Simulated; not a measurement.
# SnCoS4Cu2, a composed functional +U: a self-consistent calculation at fixed positions

Program: an electronic-structure code (development build), plane waves with its own PAW datasets. The cell is disordered. It was generated, and needn't be a real material.

## Input

Lengths are in Å, energies in eV and positions fractional. Keys for the starting density, mixing and convergence are left out.

```yaml
crystal:
  lattice:
    - [5.687366, -0.437447, -0.98329]
    - [0.768876, 5.289229, -0.481287]
    - [-0.277989, -0.138666, 5.597216]
  atoms:
    - { symbol: Sn, position: [0.547974, 0.157436, 0.361192] }
    - { symbol: Co, position: [0.338542, 0.657027, 0.219578] }
    - { symbol: S, position: [0.132787, 0.151048, 0.5401] }
    - { symbol: S, position: [0.851753, 0.537868, 0.352757] }
    - { symbol: S, position: [0.081334, 0.74363, 0.762606] }
    - { symbol: S, position: [0.908771, 0.921227, 0.136861] }
    - { symbol: Cu, position: [0.862821, 0.339879, 0.876822] }
    - { symbol: Cu, position: [0.545526, 0.802353, 0.738081] }
kpoints:
  mp_grid: { grid: [3, 4, 4], shift: [0.5, 0.5, 0.5] }
magnetization:
  spin_polarized: false
scf:
  occupations: { method: cold, width: 0.0904 }
  lower_state_search: "off"
hamiltonian:
  pseudopotentials: { kind: paw }
  xc: { exchange: { b88: 0.27, rpw86: 0.73 }, correlation: pbe }
  hubbard:
    projectors: all-electron-ortho-atomic
    sites:
      - { species: Co, l: d, u_eff: 6.56 }
      - { species: Cu, l: d, u_eff: 5.34 }
basis:
  ecutwfc: 420
```

## Result

- Free energy: -28152.6964 eV per cell, -3519.0871 eV per atom (its zero depends on the PAW datasets)
- Energy extrapolated to zero smearing: -28152.6966 eV per cell
- Valence electrons: 93
- k-points at the start of the run: 24
- Spin: not polarised

Electrons near each atom are the smooth valence density's integral over a sphere (radii in Å: Sn 1.40, Co 1.39, S 1.32, Cu 1.40). The spheres may overlap, only waves up to 11 Å⁻¹ are summed, and the values aren't ionic charges.

| Atom | Electrons |
|---|---|
| Sn 1 | 12.07 |
| Co 2 | 15.96 |
| S 3 | 5.05 |
| S 4 | 5.09 |
| S 5 | 5.04 |
| S 6 | 5.12 |
| Cu 7 | 18.08 |
| Cu 8 | 18.08 |

Eigenvalues of the Hubbard occupation matrices (for one spin):

- Co 2 3d: 0.05 0.95 0.97 0.98 0.99
- Cu 7 3d: 0.98 0.99 0.99 0.99 1.00
- Cu 8 3d: 0.98 0.99 0.99 0.99 0.99

Long-wave Fourier components of the smooth valence density, as its integral over the cell times exp(-iG·r), in electrons:

| h k l | d, Å | Re | Im |
|---|---|---|---|
| 1 0 0 | 5.642 | -10.5 | 9.04 |
| 0 0 1 | 5.442 | 2.78 | 4.24 |
| 0 1 0 | 5.318 | -3.76 | 9.02 |
| 1 0 -1 | 4.403 | 28.5 | -0.02 |
| 0 1 -1 | 4.023 | -7.98 | -2.95 |
| 1 1 0 | 3.985 | 6.56 | -18.2 |
| 1 -1 0 | 3.764 | -25.8 | 19.2 |
| 1 1 -1 | 3.632 | -17.2 | 6.20 |
| 0 1 1 | 3.616 | -10.3 | 3.38 |
| 1 0 1 | 3.563 | -4.77 | 11.7 |
| 1 -1 -1 | 3.193 | 0.91 | 10.0 |
| 1 -1 1 | 3.007 | -15.9 | 4.43 |
| 1 1 1 | 2.915 | 36.1 | -23.2 |
| 2 0 0 | 2.821 | 11.8 | 13.1 |

This state isn't known to be the ground state.
